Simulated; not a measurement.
# Ga2H2La, a composed functional: a self-consistent calculation at fixed positions

Program: an electronic-structure code (development build), plane waves with its own PAW datasets. The cell is a known structure type with other elements put in, at an estimated volume, with no exact symmetry. It was generated, and needn't be a real material.

## Input

Lengths are in Å, energies in eV and positions fractional. Keys for the starting density, mixing and convergence are left out.

```yaml
crystal:
  lattice:
    - [2.19980247, 3.90032159, 0.03923664]
    - [-2.22652793, 3.9157512, -0.06065732]
    - [0.10684741, -0.01322769, 4.83601695]
  atoms:
    - { symbol: Ga, position: [0.3083, 0.346682, 0.453579] }
    - { symbol: Ga, position: [0.66444, 0.662379, 0.527584] }
    - { symbol: H, position: [0.363098, 0.327516, 0.089052] }
    - { symbol: H, position: [0.674281, 0.67281, 0.905935] }
    - { symbol: La, position: [0.019099, 0.999528, 0.002576] }
kpoints:
  mp_grid: { grid: [5, 5, 4], shift: [0.5, 0.5, 0.5] }
magnetization:
  spin_polarized: false
scf:
  occupations: { method: fermi_dirac }
  lower_state_search: "off"
hamiltonian:
  pseudopotentials: { kind: paw }
  xc:
    exchange: { pbe: { weight: 1.0, kappa: 0.812, mu: 0.1142 } }
    correlation: pbe
basis:
  ecutwfc: 420
```

## Result

- Free energy: -13639.4047 eV per cell, -2727.8809 eV per atom (its zero depends on the PAW datasets)
- Energy extrapolated to zero smearing: -13639.3782 eV per cell
- Valence electrons: 39
- k-points at the start of the run: 50
- Spin: not polarised

Electrons near each atom are the smooth valence density's integral over a sphere (radii in Å: Ga 1.40, H 0.66, La 1.40). The spheres may overlap, only waves up to 11 Å⁻¹ are summed, and the values aren't ionic charges.

| Atom | Electrons |
|---|---|
| Ga 1 | 12.11 |
| Ga 2 | 12.08 |
| H 3 | 0.63 |
| H 4 | 0.61 |
| La 5 | 8.13 |

Long-wave Fourier components of the smooth valence density, as its integral over the cell times exp(-iG·r), in electrons:

| h k l | d, Å | Re | Im |
|---|---|---|---|
| 0 0 1 | 4.832 | -13.0 | -1.37 |
| 1 1 0 | 3.908 | -5.62 | -1.20 |
| 0 1 0 | 3.861 | -6.29 | 0.34 |
| 1 0 0 | 3.838 | -4.22 | -1.34 |
| 0 1 -1 | 3.079 | 17.5 | -1.09 |
| 1 0 1 | 3.060 | 6.77 | 0.14 |
| 1 1 -1 | 3.046 | 8.42 | -0.27 |
| 1 1 1 | 3.031 | 16.7 | 0.94 |
| 0 1 1 | 2.957 | 8.81 | 0.12 |
| 1 0 -1 | 2.954 | 15.1 | -0.08 |
| 0 0 2 | 2.416 | 17.1 | 1.61 |
| 1 2 0 | 2.251 | 18.2 | 0.08 |
| 2 1 0 | 2.238 | 17.8 | 1.41 |
| 1 -1 0 | 2.212 | 17.6 | 1.32 |

This state isn't known to be the ground state.
